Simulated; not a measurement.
# Zn23Sc2Mn, a composed functional: a self-consistent calculation at fixed positions

Program: an electronic-structure code (development build), plane waves with its own PAW datasets. The cell is a crystal's, with a point defect. It was generated, and needn't be a real material.

## Input

Lengths are in Å, energies in eV and positions fractional. Keys for the starting density, mixing and convergence are left out.

```yaml
crystal:
  lattice:
    - [-4.38326, 4.311826, 7.887303]
    - [4.297352, -4.172124, 2.500143]
    - [4.402028, 4.34665, 2.619923]
  atoms:
    - { symbol: Zn, position: [0.008765, 0.997767, 0.511368] }
    - { symbol: Zn, position: [0.491282, 0.497056, 0.492583] }
    - { symbol: Zn, position: [0.241648, 0.749784, 0.008969] }
    - { symbol: Zn, position: [0.768194, 0.235966, 0.994941] }
    - { symbol: Zn, position: [0.269999, 0.263667, 0.492484] }
    - { symbol: Zn, position: [0.749916, 0.760525, 0.481291] }
    - { symbol: Zn, position: [0.997585, 0.503926, 0.012964] }
    - { symbol: Zn, position: [0.498102, 0.007334, 0.005364] }
    - { symbol: Sc, position: [0.992187, 0.022923, 0.980077] }
    - { symbol: Sc, position: [0.502324, 0.504392, 0.992833] }
    - { symbol: Zn, position: [0.330178, 0.707198, 0.362127] }
    - { symbol: Zn, position: [0.826951, 0.190477, 0.371854] }
    - { symbol: Zn, position: [0.999721, 0.623306, 0.360844] }
    - { symbol: Zn, position: [0.50964, 0.122052, 0.351472] }
    - { symbol: Zn, position: [0.192535, 0.827894, 0.64147] }
    - { symbol: Zn, position: [0.68651, 0.323029, 0.625771] }
    - { symbol: Zn, position: [0.009857, 0.380211, 0.62843] }
    - { symbol: Zn, position: [0.500294, 0.857702, 0.660011] }
    - { symbol: Zn, position: [0.371612, 0.139327, 0.776916] }
    - { symbol: Zn, position: [0.870746, 0.636709, 0.74378] }
    - { symbol: Zn, position: [0.228286, 0.454476, 0.776932] }
    - { symbol: Zn, position: [0.742949, 0.979637, 0.784381] }
    - { symbol: Zn, position: [0.154125, 0.368905, 0.212146] }
    - { symbol: Zn, position: [0.650808, 0.876774, 0.213783] }
    - { symbol: Mn, position: [0.248404, 0.999664, 0.22472] }
    - { symbol: Zn, position: [0.740717, 0.521671, 0.203624] }
kpoints:
  mp_grid: { grid: [2, 3, 3], shift: [0.0, 0.0, 0.0] }
magnetization:
  spin_polarized: false
scf:
  occupations: { method: fermi_dirac, width: 0.0173 }
  lower_state_search: "off"
hamiltonian:
  pseudopotentials: { kind: paw }
  xc:
    exchange: { pbe: { weight: 1.0, kappa: 1.242, mu: 0.2479 } }
    correlation: { pbe: { weight: 1.0, beta: 0.0552 } }
basis:
  ecutwfc: 420
```

## Result

- Free energy: -85005.7240 eV per cell, -3269.4509 eV per atom (its zero depends on the PAW datasets)
- Energy extrapolated to zero smearing: -85005.7172 eV per cell
- Valence electrons: 313
- k-points at the start of the run: 10
- Spin: not polarised

Electrons near each atom are the smooth valence density's integral over a sphere (radii in Å: Zn 1.40, Sc 1.40, Mn 1.40). The spheres may overlap, only waves up to 11 Å⁻¹ are summed, and the values aren't ionic charges.

| Atom | Electrons |
|---|---|
| Zn 1 | 11.51 |
| Zn 2 | 11.57 |
| Zn 3 | 11.68 |
| Zn 4 | 11.65 |
| Zn 5 | 11.59 |
| Zn 6 | 11.50 |
| Zn 7 | 11.61 |
| Zn 8 | 11.67 |
| Sc 9 | 9.38 |
| Sc 10 | 9.35 |
| Zn 11 | 11.53 |
| Zn 12 | 11.43 |
| Zn 13 | 11.52 |
| Zn 14 | 11.40 |
| Zn 15 | 11.45 |
| Zn 16 | 11.42 |
| Zn 17 | 11.51 |
| Zn 18 | 11.41 |
| Zn 19 | 11.51 |
| Zn 20 | 11.49 |
| Zn 21 | 11.52 |
| Zn 22 | 11.51 |
| Zn 23 | 11.47 |
| Zn 24 | 11.60 |
| Mn 25 | 14.57 |
| Zn 26 | 11.44 |

Long-wave Fourier components of the smooth valence density, as its integral over the cell times exp(-iG·r), in electrons:

| h k l | d, Å | Re | Im |
|---|---|---|---|
| 1 0 0 | 8.995 | 0.14 | -3.52 |
| 1 0 1 | 6.253 | -2.34 | 3.06 |
| 0 0 1 | 6.175 | -21.3 | -3.63 |
| 0 1 0 | 6.031 | 4.48 | -0.68 |
| 1 -1 0 | 6.025 | -29.6 | 0.50 |
| 0 1 1 | 5.044 | 6.09 | -2.97 |
| 2 0 0 | 4.498 | -18.7 | 1.46 |
| 2 0 1 | 4.489 | -14.8 | 3.48 |
| 1 1 1 | 4.430 | -17.2 | -1.92 |
| 1 0 -1 | 4.402 | 1.78 | -2.10 |
| 1 1 0 | 4.379 | -17.9 | -1.68 |
| 2 -1 0 | 4.372 | -8.64 | 2.13 |
| 1 -1 -1 | 4.370 | -23.0 | 1.95 |
| 1 -1 1 | 4.257 | -29.1 | 5.83 |

This state isn't known to be the ground state.
